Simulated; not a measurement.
# NbCrCl6, HSE06: a self-consistent calculation at fixed positions

Program: an electronic-structure code (development build), plane waves with its own PAW datasets. The cell is a known structure type with other elements put in, at an estimated volume. It was generated, and needn't be a real material.

## Input

Lengths are in Å, energies in eV and positions fractional. Keys for the starting density, mixing and convergence are left out.

```yaml
crystal:
  lattice:
    - [0.0, 7.042706, 0.0]
    - [7.042706, 0.0, 0.0]
    - [3.521353, 3.521353, -5.372729]
  atoms:
    - { symbol: Nb, position: [0.0, 0.0, 0.0] }
    - { symbol: Cr, position: [0.5, 0.5, 0.0] }
    - { symbol: Cl, position: [0.244, 0.244, 0.0] }
    - { symbol: Cl, position: [0.244, 0.756, 0.0] }
    - { symbol: Cl, position: [0.756, 0.756, 0.0] }
    - { symbol: Cl, position: [0.756, 0.244, 0.0] }
    - { symbol: Cl, position: [0.216, 0.216, 0.568] }
    - { symbol: Cl, position: [0.784, 0.784, 0.432] }
kpoints:
  mp_grid: { grid: [2, 2, 2], shift: [0, 0, 0] }
magnetization:
  spin_polarized: false
scf:
  occupations: { method: fermi_dirac }
hamiltonian:
  pseudopotentials: { kind: paw }
  xc: hse06
basis:
  ecutwfc: 420
```

## Result

The hybrid ran on the mesh above. Its free energy and density were then corrected to a 3×3×4 mesh, by adding the change that a PBE run showed between the two meshes.

- Free energy: -14416.9670 eV per cell, -1802.1209 eV per atom (its zero depends on the PAW datasets)
- Valence electrons: 69
- k-points at the start of the run: 4
- Spin: not polarised

Electrons near each atom are the smooth valence density's integral over a sphere (radii in Å: Nb 1.40, Cr 1.40, Cl 1.28). The spheres may overlap, only waves up to 11 Å⁻¹ are summed, and the values aren't ionic charges.

| Atom | Electrons |
|---|---|
| Nb 1 | 11.22 |
| Cr 2 | 12.63 |
| Cl 3 | 6.26 |
| Cl 4 | 6.26 |
| Cl 5 | 6.26 |
| Cl 6 | 6.26 |
| Cl 7 | 6.26 |
| Cl 8 | 6.26 |

Long-wave Fourier components of the smooth valence density, as its integral over the cell times exp(-iG·r), in electrons:

| h k l | d, Å | Re | Im |
|---|---|---|---|
| 0 1 0 | 5.890 | 1.69 | 0.00 |
| 1 0 0 | 5.890 | 1.69 | 0.00 |
| 0 1 1 | 5.890 | 1.69 | 0.00 |
| 1 0 1 | 5.890 | 1.69 | 0.00 |
| 0 0 1 | 5.373 | 34.1 | 0.00 |
| 1 1 1 | 4.980 | 32.0 | 0.00 |
| 1 -1 0 | 4.980 | 32.0 | 0.00 |
| 1 1 0 | 3.652 | 10.2 | 0.00 |
| 1 -1 1 | 3.652 | 10.2 | 0.00 |
| 1 -1 -1 | 3.652 | 10.2 | 0.00 |
| 1 1 2 | 3.652 | 10.2 | 0.00 |
| 0 2 1 | 3.521 | 9.25 | 0.00 |
| 2 0 1 | 3.521 | 9.25 | 0.00 |
| 0 1 2 | 3.193 | -6.65 | 0.00 |

This state isn't known to be the ground state.
